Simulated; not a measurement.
# Cl4Cr2, PBE: a self-consistent calculation at fixed positions

Program: an electronic-structure code (development build), plane waves with its own PAW datasets. The cell is disordered. It was generated, and needn't be a real material.

## Input

Lengths are in Å, energies in eV and positions fractional. Keys for the starting density, mixing and convergence are left out.

```yaml
crystal:
  lattice:
    - [4.920694, -0.803025, 0.196781]
    - [0.383055, 5.271016, 0.060383]
    - [1.037328, -0.569597, 5.737991]
  atoms:
    - { symbol: Cl, position: [0.136899, 0.149402, 0.093678] }
    - { symbol: Cl, position: [0.785556, 0.266532, 0.822678] }
    - { symbol: Cl, position: [0.00069, 0.666099, 0.509304] }
    - { symbol: Cl, position: [0.164139, 0.649287, 0.92067] }
    - { symbol: Cr, position: [0.353175, 0.16057, 0.536756] }
    - { symbol: Cr, position: [0.582368, 0.654719, 0.214637] }
kpoints:
  mp_grid: { grid: [4, 4, 3], shift: [0.0, 0.0, 0.0] }
magnetization:
  spin_polarized: false
scf:
  occupations: { method: fermi_dirac }
  lower_state_search: "off"
hamiltonian:
  pseudopotentials: { kind: paw }
  xc: pbe
basis:
  ecutwfc: 420
```

## Result

- Free energy: -11066.0893 eV per cell, -1844.3482 eV per atom (its zero depends on the PAW datasets)
- Energy extrapolated to zero smearing: -11065.7654 eV per cell
- Valence electrons: 56
- k-points at the start of the run: 26
- Spin: not polarised

Electrons near each atom are the smooth valence density's integral over a sphere (radii in Å: Cl 1.28, Cr 1.40). The spheres may overlap, only waves up to 11 Å⁻¹ are summed, and the values aren't ionic charges.

| Atom | Electrons |
|---|---|
| Cl 1 | 6.06 |
| Cl 2 | 6.09 |
| Cl 3 | 6.07 |
| Cl 4 | 6.08 |
| Cr 5 | 12.42 |
| Cr 6 | 12.44 |

Long-wave Fourier components of the smooth valence density, as the integral over the cell of the density times exp(-iG·r), in electrons:

| h k l | d, Å | Re | Im |
|---|---|---|---|
| 0 0 1 | 5.695 | -2.45 | -3.99 |
| 0 1 0 | 5.257 | -3.73 | -0.99 |
| 1 0 0 | 4.844 | -4.17 | -6.97 |
| 1 0 1 | 4.180 | 7.60 | 13.4 |
| 0 1 -1 | 3.972 | -15.5 | 1.00 |
| 0 1 1 | 3.762 | 5.67 | 8.44 |
| 1 -1 0 | 3.701 | 6.26 | -7.66 |
| 1 -1 1 | 3.451 | 4.74 | -1.58 |
| 1 1 0 | 3.438 | -6.55 | -7.02 |
| 1 0 -1 | 3.339 | 1.38 | -2.66 |
| 1 1 1 | 3.118 | 1.14 | -5.25 |
| 0 0 2 | 2.847 | 4.05 | -5.79 |
| 1 -1 -1 | 2.843 | -6.80 | 25.7 |
| 1 1 -1 | 2.794 | 23.2 | -6.61 |

This state isn't known to be the ground state. Spin polarisation was switched off, and a magnetic state may lie much lower.
